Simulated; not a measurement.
# Sn2Zn2Tl4, r2SCAN: a self-consistent calculation at fixed positions

Program: an electronic-structure code (development build), plane waves with its own PAW datasets. The cell is a known structure type with other elements put in, at an estimated volume. It was generated, and needn't be a real material.

## Input

Lengths are in Å, energies in eV and positions fractional. Keys for the starting density, mixing and convergence are left out.

```yaml
crystal:
  lattice:
    - [0.0, 6.249988, 0.0]
    - [6.249988, 0.0, 0.0]
    - [3.124994, 3.124994, -6.158413]
  atoms:
    - { symbol: Sn, position: [0.5, 0.5, 0.0] }
    - { symbol: Sn, position: [0.25, 0.75, 0.5] }
    - { symbol: Zn, position: [0.0, 0.0, 0.0] }
    - { symbol: Zn, position: [0.75, 0.25, 0.5] }
    - { symbol: Tl, position: [0.375, 0.389, 0.75] }
    - { symbol: Tl, position: [0.611, 0.125, 0.25] }
    - { symbol: Tl, position: [0.875, 0.861, 0.75] }
    - { symbol: Tl, position: [0.139, 0.625, 0.25] }
kpoints:
  mp_grid: { grid: [3, 3, 3], shift: [0.0, 0.0, 0.0] }
magnetization:
  spin_polarized: false
scf:
  occupations: { method: fermi_dirac }
  lower_state_search: "off"
hamiltonian:
  pseudopotentials: { kind: paw }
  xc: r2scan
basis:
  ecutwfc: 500
```

## Result

- Free energy: -64558.1157 eV per cell, -8069.7645 eV per atom (its zero depends on the PAW datasets)
- Energy extrapolated to zero smearing: -64558.0403 eV per cell
- Valence electrons: 104
- k-points at the start of the run: 6
- Spin: not polarised

Electrons near each atom are the smooth valence density's integral over a sphere (radii in Å: Sn 1.40, Zn 1.40, Tl 1.40). The spheres may overlap, only waves up to 11 Å⁻¹ are summed, and the values aren't ionic charges.

| Atom | Electrons |
|---|---|
| Sn 1 | 12.50 |
| Sn 2 | 12.50 |
| Zn 3 | 11.11 |
| Zn 4 | 11.11 |
| Tl 5 | 11.43 |
| Tl 6 | 11.43 |
| Tl 7 | 11.43 |
| Tl 8 | 11.43 |

Long-wave Fourier components of the smooth valence density, as its integral over the cell times exp(-iG·r), in electrons:

| h k l | d, Å | Re | Im |
|---|---|---|---|
| 0 1 0 | 5.574 | -2.36 | 2.36 |
| 0 1 1 | 5.574 | -2.36 | -2.36 |
| 1 0 0 | 5.574 | -2.36 | -2.36 |
| 1 0 1 | 5.574 | -2.36 | 2.36 |
| 1 1 0 | 3.591 | 37.1 | 32.6 |
| 1 1 2 | 3.591 | 37.1 | -32.6 |
| 1 -1 1 | 3.591 | 37.1 | 32.6 |
| 1 -1 -1 | 3.591 | 37.1 | -32.6 |
| 0 1 2 | 3.432 | 0.85 | -0.85 |
| 0 1 -1 | 3.432 | 0.85 | 0.85 |
| 1 0 2 | 3.432 | 0.85 | 0.85 |
| 1 0 -1 | 3.432 | 0.85 | -0.85 |
| 0 2 1 | 3.125 | 5.52 | 0.00 |
| 2 0 1 | 3.125 | 5.52 | 0.00 |

This state isn't known to be the ground state.
